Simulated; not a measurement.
# F2ZnAg3, r2SCAN: a self-consistent calculation at fixed positions

Program: an electronic-structure code (development build), plane waves with its own PAW datasets. The cell is a crystal's, with a point defect. It was generated, and needn't be a real material.

## Input

Lengths are in Å, energies in eV and positions fractional. Keys for the starting density, mixing and convergence are left out.

```yaml
crystal:
  lattice:
    - [4.290167, 2.589429, 0.028281]
    - [-1.438153, 2.603454, -0.024037]
    - [0.050051, -0.02421, 5.56172]
  atoms:
    - { symbol: F, position: [0.002565, 0.985837, 0.999854] }
    - { symbol: F, position: [0.488839, 0.507165, 0.005757] }
    - { symbol: Zn, position: [0.319003, 0.006698, 0.314889] }
    - { symbol: Ag, position: [0.844887, 0.512834, 0.307181] }
    - { symbol: Ag, position: [0.158636, 0.513121, 0.693642] }
    - { symbol: Ag, position: [0.671835, 0.971456, 0.688517] }
kpoints:
  mp_grid: { grid: [4, 6, 3], shift: [0.0, 0.0, 0.0] }
magnetization:
  spin_polarized: false
scf:
  occupations: { method: fermi_dirac, width: 0.0283 }
  lower_state_search: "off"
hamiltonian:
  pseudopotentials: { kind: paw }
  xc: r2scan
basis:
  ecutwfc: 500
```

## Result

- Free energy: -27756.3004 eV per cell, -4626.0501 eV per atom (its zero depends on the PAW datasets)
- Energy extrapolated to zero smearing: -27756.2995 eV per cell
- Valence electrons: 83
- k-points at the start of the run: 38
- Spin: not polarised

Electrons near each atom are the smooth valence density's integral over a sphere (radii in Å: F 0.96, Zn 1.40, Ag 1.40). The spheres may overlap, only waves up to 11 Å⁻¹ are summed, and the values aren't ionic charges.

| Atom | Electrons |
|---|---|
| F 1 | 6.72 |
| F 2 | 6.69 |
| Zn 3 | 11.04 |
| Ag 4 | 18.10 |
| Ag 5 | 18.11 |
| Ag 6 | 18.10 |

Long-wave Fourier components of the smooth valence density, as its integral over the cell times exp(-iG·r), in electrons:

| h k l | d, Å | Re | Im |
|---|---|---|---|
| 0 0 1 | 5.561 | -9.19 | 5.54 |
| 1 0 0 | 5.007 | 5.95 | 4.21 |
| 1 0 1 | 3.743 | 1.52 | -4.70 |
| 1 0 -1 | 3.700 | -4.40 | 0.78 |
| 0 1 0 | 2.972 | -4.35 | 4.66 |
| 0 0 2 | 2.780 | -21.2 | -2.75 |
| 0 1 -1 | 2.639 | 2.81 | -4.05 |
| 0 1 1 | 2.603 | -1.58 | 2.76 |
| 1 1 0 | 2.600 | -12.9 | 3.60 |
| 1 -1 0 | 2.514 | -8.53 | 2.61 |
| 2 0 0 | 2.504 | -9.69 | -2.59 |
| 1 0 2 | 2.443 | -3.29 | -0.62 |
| 1 0 -2 | 2.419 | -2.99 | -4.08 |
| 1 1 -1 | 2.363 | 46.4 | 1.21 |

This state isn't known to be the ground state.
